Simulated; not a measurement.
# MoO2Ca2Br2, LDA: a self-consistent calculation at fixed positions

Program: an electronic-structure code (development build), plane waves with its own PAW datasets. The cell is a known structure type with other elements put in, at an estimated volume. It was generated, and needn't be a real material.

## Input

Lengths are in Å, energies in eV and positions fractional. Keys for the starting density, mixing and convergence are left out.

```yaml
crystal:
  lattice:
    - [0.0, 3.849439, 0.0]
    - [3.849439, 0.0, 0.0]
    - [1.92472, 1.92472, -8.57506]
  atoms:
    - { symbol: Mo, position: [0.0, 0.0, 0.0] }
    - { symbol: O, position: [0.5, 0.0, 0.0] }
    - { symbol: O, position: [0.0, 0.5, 0.0] }
    - { symbol: Ca, position: [0.4097, 0.4097, 0.1806] }
    - { symbol: Ca, position: [0.5903, 0.5903, 0.8194] }
    - { symbol: Br, position: [0.1707, 0.1707, 0.6586] }
    - { symbol: Br, position: [0.8293, 0.8293, 0.3414] }
kpoints:
  mp_grid: { grid: [5, 5, 2], shift: [0.0, 0.0, 0.5] }
magnetization:
  spin_polarized: false
scf:
  occupations: { method: fermi_dirac }
  lower_state_search: "off"
hamiltonian:
  pseudopotentials: { kind: paw }
  xc: lda
basis:
  ecutwfc: 420
```

## Result

- Free energy: -14894.2589 eV per cell, -2127.7513 eV per atom (its zero depends on the PAW datasets)
- Energy extrapolated to zero smearing: -14894.1990 eV per cell
- Valence electrons: 60
- k-points at the start of the run: 15
- Spin: not polarised

Electrons near each atom are the smooth valence density's integral over a sphere (radii in Å: Mo 1.40, O 0.95, Ca 1.40, Br 1.40). The spheres may overlap, only waves up to 11 Å⁻¹ are summed, and the values aren't ionic charges.

| Atom | Electrons |
|---|---|
| Mo 1 | 13.69 |
| O 2 | 5.83 |
| O 3 | 5.83 |
| Ca 4 | 8.60 |
| Ca 5 | 8.60 |
| Br 6 | 6.10 |
| Br 7 | 6.10 |

Long-wave Fourier components of the smooth valence density, as its integral over the cell times exp(-iG·r), in electrons:

| h k l | d, Å | Re | Im |
|---|---|---|---|
| 0 0 1 | 8.575 | 25.3 | 0.00 |
| 0 0 2 | 4.287 | 7.77 | 0.00 |
| 0 1 0 | 3.756 | 2.11 | 0.00 |
| 0 1 1 | 3.756 | 2.11 | 0.00 |
| 1 0 0 | 3.756 | 2.11 | 0.00 |
| 1 0 1 | 3.756 | 2.11 | 0.00 |
| 0 1 2 | 3.193 | 3.34 | 0.00 |
| 0 1 -1 | 3.193 | 3.34 | 0.00 |
| 1 0 2 | 3.193 | 3.34 | 0.00 |
| 1 0 -1 | 3.193 | 3.34 | 0.00 |
| 0 0 3 | 2.858 | 10.4 | 0.00 |
| 1 1 1 | 2.722 | 13.6 | 0.00 |
| 1 -1 0 | 2.722 | 13.6 | 0.00 |
| 1 1 2 | 2.594 | 0.55 | 0.00 |

This state isn't known to be the ground state.
